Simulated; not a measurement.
# Cl4Nb2S4, a composed functional: a self-consistent calculation at fixed positions

Program: an electronic-structure code (development build), plane waves with its own PAW datasets. The cell is disordered. It was generated, and needn't be a real material.

## Input

Lengths are in Å, energies in eV and positions fractional. Keys for the starting density, mixing and convergence are left out.

```yaml
crystal:
  lattice:
    - [6.430947, -1.031153, 0.117341]
    - [-0.61511, 5.174639, -0.347322]
    - [-1.525266, -0.527564, 7.42389]
  atoms:
    - { symbol: Cl, position: [0.56566, 0.753873, 0.200903] }
    - { symbol: Cl, position: [0.621983, 0.02579, 0.61912] }
    - { symbol: Cl, position: [0.650059, 0.521071, 0.478979] }
    - { symbol: Cl, position: [0.009522, 0.844975, 0.687506] }
    - { symbol: Nb, position: [0.977383, 0.226266, 0.406502] }
    - { symbol: Nb, position: [0.650853, 0.254263, 0.012441] }
    - { symbol: S, position: [0.066778, 0.721538, 0.019406] }
    - { symbol: S, position: [0.352404, 0.089467, 0.283147] }
    - { symbol: S, position: [0.382747, 0.395561, 0.700312] }
    - { symbol: S, position: [0.123691, 0.236234, 0.977536] }
kpoints:
  mp_grid: { grid: [3, 4, 3], shift: [0.0, 0.5, 0.0] }
magnetization:
  spin_polarized: false
scf:
  occupations: { method: fermi_dirac, width: 0.1327 }
  lower_state_search: "off"
hamiltonian:
  pseudopotentials: { kind: paw }
  xc:
    exchange: { pbe: { weight: 1.0, kappa: 0.73, mu: 0.1811 } }
    correlation: { pbe: { weight: 1.0, beta: 0.0774 } }
basis:
  ecutwfc: 420
```

## Result

- Free energy: -16886.7242 eV per cell, -1688.6724 eV per atom (its zero depends on the PAW datasets)
- Energy extrapolated to zero smearing: -16886.3602 eV per cell
- Valence electrons: 78
- k-points at the start of the run: 18
- Spin: not polarised

Electrons near each atom are the smooth valence density's integral over a sphere (radii in Å: Cl 1.28, Nb 1.40, S 1.32). The spheres may overlap, only waves up to 11 Å⁻¹ are summed, and the values aren't ionic charges.

| Atom | Electrons |
|---|---|
| Cl 1 | 6.09 |
| Cl 2 | 6.09 |
| Cl 3 | 6.10 |
| Cl 4 | 6.08 |
| Nb 5 | 10.68 |
| Nb 6 | 10.68 |
| S 7 | 4.94 |
| S 8 | 4.96 |
| S 9 | 4.94 |
| S 10 | 4.90 |

Long-wave Fourier components of the smooth valence density, as the integral over the cell of the density times exp(-iG·r), in electrons:

| h k l | d, Å | Re | Im |
|---|---|---|---|
| 0 0 1 | 7.384 | -1.76 | -3.85 |
| 1 0 0 | 6.126 | -1.53 | 8.48 |
| 1 0 -1 | 5.289 | -4.07 | -4.84 |
| 0 1 0 | 4.953 | 4.17 | -14.6 |
| 1 -1 0 | 4.579 | 1.15 | -1.28 |
| 0 1 -1 | 4.470 | 1.55 | -0.13 |
| 1 0 1 | 4.294 | -1.18 | -0.57 |
| 1 -1 -1 | 3.898 | -13.0 | -10.1 |
| 1 -1 1 | 3.886 | -2.51 | -5.35 |
| 0 1 1 | 3.831 | -4.01 | -0.71 |
| 0 0 2 | 3.692 | 9.33 | -3.53 |
| 1 0 -2 | 3.502 | 1.86 | -0.35 |
| 1 1 0 | 3.388 | 5.18 | -1.27 |
| 1 1 -1 | 3.387 | 18.1 | 5.64 |

This state isn't known to be the ground state.
